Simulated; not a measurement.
# Ba2Cs2Se6Zn2, PBE: a self-consistent calculation at fixed positions

Program: an electronic-structure code (development build), plane waves with its own PAW datasets. The cell is a known structure type with other elements put in, then strained and with its atoms displaced. It was generated, and needn't be a real material.

## Input

Lengths are in Å, energies in eV and positions fractional. Keys for the starting density, mixing and convergence are left out.

```yaml
crystal:
  lattice:
    - [4.219329, -0.007822, 0.005053]
    - [2.12465, -8.050604, -0.03865]
    - [-0.013341, -0.056749, -11.137255]
  atoms:
    - { symbol: Ba, position: [0.033685, 0.017908, 0.99168] }
    - { symbol: Ba, position: [0.010415, 0.982583, 0.4938] }
    - { symbol: Cs, position: [0.736985, 0.523415, 0.770651] }
    - { symbol: Cs, position: [0.267271, 0.5041, 0.232314] }
    - { symbol: Se, position: [0.351329, 0.257937, 0.946081] }
    - { symbol: Se, position: [0.664374, 0.742222, 0.434505] }
    - { symbol: Se, position: [0.566325, 0.769979, 0.055889] }
    - { symbol: Se, position: [0.39158, 0.240342, 0.571741] }
    - { symbol: Se, position: [0.073254, 0.886527, 0.765665] }
    - { symbol: Se, position: [0.96089, 0.123816, 0.253029] }
    - { symbol: Zn, position: [0.427339, 0.113349, 0.755522] }
    - { symbol: Zn, position: [0.583349, 0.915905, 0.263036] }
kpoints:
  mp_grid: { grid: [5, 3, 2], shift: [0.0, 0.5, 0.0] }
magnetization:
  spin_polarized: false
scf:
  occupations: { method: fermi_dirac }
  lower_state_search: "off"
hamiltonian:
  pseudopotentials: { kind: paw }
  xc: pbe
basis:
  ecutwfc: 420
```

## Result

- Free energy: -62703.7799 eV per cell, -5225.3150 eV per atom (its zero depends on the PAW datasets)
- Energy extrapolated to zero smearing: -62703.6218 eV per cell
- Valence electrons: 158
- k-points at the start of the run: 16
- Spin: not polarised

Electrons near each atom are the smooth valence density's integral over a sphere (radii in Å: Ba 1.40, Cs 1.40, Se 1.40, Zn 1.40). The spheres may overlap, only waves up to 11 Å⁻¹ are summed, and the values aren't ionic charges.

| Atom | Electrons |
|---|---|
| Ba 1 | 7.64 |
| Ba 2 | 7.53 |
| Cs 3 | 6.70 |
| Cs 4 | 6.70 |
| Se 5 | 15.11 |
| Se 6 | 15.11 |
| Se 7 | 15.03 |
| Se 8 | 15.06 |
| Se 9 | 15.03 |
| Se 10 | 15.02 |
| Zn 11 | 11.33 |
| Zn 12 | 11.23 |

Long-wave Fourier components of the smooth valence density, as its integral over the cell times exp(-iG·r), in electrons:

| h k l | d, Å | Re | Im |
|---|---|---|---|
| 0 0 1 | 11.137 | 3.67 | 0.44 |
| 0 1 0 | 8.046 | 43.5 | -1.22 |
| 0 1 1 | 6.554 | 13.9 | -2.05 |
| 0 1 -1 | 6.491 | -14.5 | -0.95 |
| 0 0 2 | 5.568 | -6.74 | 6.31 |
| 0 1 2 | 4.601 | -17.7 | 4.52 |
| 0 1 -2 | 4.557 | -7.26 | -0.60 |
| 1 1 0 | 4.085 | -20.6 | -2.95 |
| 1 0 0 | 4.078 | -19.3 | -5.68 |
| 0 2 0 | 4.023 | -22.9 | -1.23 |
| 1 1 1 | 3.836 | -12.9 | -5.70 |
| 1 0 -1 | 3.835 | -23.6 | -7.95 |
| 1 1 -1 | 3.835 | 19.3 | -6.11 |
| 1 0 1 | 3.823 | 19.4 | -10.6 |

This state isn't known to be the ground state.
